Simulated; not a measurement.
# Ge2GdRh2, r2SCAN: a self-consistent calculation at fixed positions

Program: an electronic-structure code (development build), plane waves with its own PAW datasets. The cell is a known structure type with other elements put in, at an estimated volume. It was generated, and needn't be a real material.

## Input

Lengths are in Å, energies in eV and positions fractional. Keys for the starting density, mixing and convergence are left out.

```yaml
crystal:
  lattice:
    - [0.0, 4.176092, 0.0]
    - [4.176092, 0.0, 0.0]
    - [2.088046, 2.088046, -5.256619]
  atoms:
    - { symbol: Ge, position: [0.372, 0.372, 0.256] }
    - { symbol: Ge, position: [0.628, 0.628, 0.744] }
    - { symbol: Gd, position: [0.0, 0.0, 0.0] }
    - { symbol: Rh, position: [0.75, 0.25, 0.5] }
    - { symbol: Rh, position: [0.25, 0.75, 0.5] }
kpoints:
  mp_grid: { grid: [5, 5, 4], shift: [0.0, 0.0, 0.0] }
magnetization:
  spin_polarized: false
scf:
  occupations: { method: tetrahedron }
hamiltonian:
  pseudopotentials: { kind: paw }
  xc: r2scan
basis:
  ecutwfc: 500
```

## Result

- Free energy: -30779.3167 eV per cell, -6155.8633 eV per atom (its zero depends on the PAW datasets)
- Valence electrons: 80
- k-points at the start of the run: 33
- Spin: not polarised

Electrons near each atom are the smooth valence density's integral over a sphere (radii in Å: Ge 1.40, Gd 1.40, Rh 1.40). The spheres may overlap, only waves up to 11 Å⁻¹ are summed, and the values aren't ionic charges.

| Atom | Electrons |
|---|---|
| Ge 1 | 13.38 |
| Ge 2 | 13.38 |
| Gd 3 | 15.78 |
| Rh 4 | 16.48 |
| Rh 5 | 16.48 |

Long-wave Fourier components of the smooth valence density, as its integral over the cell times exp(-iG·r), in electrons:

| h k l | d, Å | Re | Im |
|---|---|---|---|
| 0 0 1 | 5.257 | -15.3 | 0.00 |
| 0 1 0 | 3.881 | -2.59 | 0.00 |
| 0 1 1 | 3.881 | -2.59 | 0.00 |
| 1 0 0 | 3.881 | -2.59 | 0.00 |
| 1 0 1 | 3.881 | -2.59 | 0.00 |
| 1 1 1 | 2.953 | 8.37 | 0.00 |
| 1 -1 0 | 2.953 | 8.36 | 0.00 |
| 0 1 2 | 2.684 | 23.0 | 0.00 |
| 0 1 -1 | 2.684 | 23.0 | 0.00 |
| 1 0 2 | 2.684 | 23.0 | 0.00 |
| 1 0 -1 | 2.684 | 23.0 | 0.00 |
| 0 0 2 | 2.628 | 10.2 | 0.00 |
| 1 1 0 | 2.575 | 27.0 | 0.00 |
| 1 1 2 | 2.575 | 27.0 | 0.00 |

This state isn't known to be the ground state.
